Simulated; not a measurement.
# O3LaV, r2SCANh: a self-consistent calculation at fixed positions

Program: an electronic-structure code (development build), plane waves with its own PAW datasets. The cell is strained, with displaced atoms. It was generated, and needn't be a real material.

## Input

Lengths are in Å, energies in eV and positions fractional. Keys for the starting density, mixing and convergence are left out.

```yaml
crystal:
  lattice:
    - [3.937278, 0.04488, -0.175727]
    - [0.04488, 3.936176, -0.040191]
    - [-0.175727, -0.040191, 4.019789]
  atoms:
    - { symbol: O, position: [0.549482, 0.425235, 0.947219], spin: 0.0 }
    - { symbol: O, position: [0.03196, 0.517615, 0.481772], spin: 0.0 }
    - { symbol: O, position: [0.471631, 0.966902, 0.511842], spin: 0.0 }
    - { symbol: La, position: [0.068865, 0.009842, 0.012345], spin: 0.0 }
    - { symbol: V, position: [0.478378, 0.545945, 0.516967], spin: 2.0 }
kpoints:
  mp_grid: { grid: [3, 3, 3], shift: [0, 0, 0] }
magnetization:
  spin_polarized: true
scf:
  occupations: { method: fermi_dirac }
hamiltonian:
  pseudopotentials: { kind: paw }
  xc: r2scanh
basis:
  ecutwfc: 500
```

## Result

The hybrid ran on the mesh above. Its free energy and density were then corrected to a 5×5×5 mesh, by adding the change that an r2SCAN run showed between the two meshes.

- Free energy: -10892.5227 eV per cell, -2178.5045 eV per atom (its zero depends on the PAW datasets)
- Valence electrons: 42
- k-points at the start of the run: 14
- Spin: collinear
- Total spin moment of the cell: about 2.0 μB

Electrons near each atom are the smooth valence density's integral over a sphere (radii in Å: O 0.95, La 1.40, V 1.40). The spheres may overlap, only waves up to 11 Å⁻¹ are summed, and the values aren't ionic charges. The spin moments are the program's own, from other spheres that don't overlap.

| Atom | Electrons | Spin moment, μB |
|---|---|---|
| O 1 | 5.78 | 0.02 |
| O 2 | 5.81 | 0.03 |
| O 3 | 5.90 | 0.01 |
| La 4 | 8.09 | 0.06 |
| V 5 | 14.18 | 1.18 |

Long-wave Fourier components of the smooth valence density, as the integral over the cell of the density times exp(-iG·r), in electrons:

| h k l | d, Å | Re | Im |
|---|---|---|---|
| 0 0 1 | 4.007 | -9.34 | 2.08 |
| 0 1 0 | 3.935 | -8.34 | 1.70 |
| 1 0 0 | 3.925 | -9.35 | -4.13 |
| 1 0 -1 | 2.936 | 8.04 | 5.90 |
| 0 1 -1 | 2.834 | 7.15 | -4.26 |
| 1 1 0 | 2.809 | 7.07 | -2.54 |
| 0 1 1 | 2.782 | 7.73 | -7.25 |
| 1 -1 0 | 2.749 | 4.76 | -0.53 |
| 1 0 1 | 2.689 | 6.20 | -0.64 |
| 1 1 -1 | 2.388 | 5.96 | -1.23 |
| 1 -1 -1 | 2.320 | 5.33 | -8.05 |
| 1 1 1 | 2.222 | 5.35 | 2.65 |
| 1 -1 1 | 2.218 | 5.84 | -4.76 |
| 0 0 2 | 2.004 | 15.4 | 0.73 |

This state isn't known to be the ground state. The atoms' spin moments are those before the correction to the finer mesh. A hybrid can settle in a wrong state on a partly filled d or f shell, so these values are doubtful.
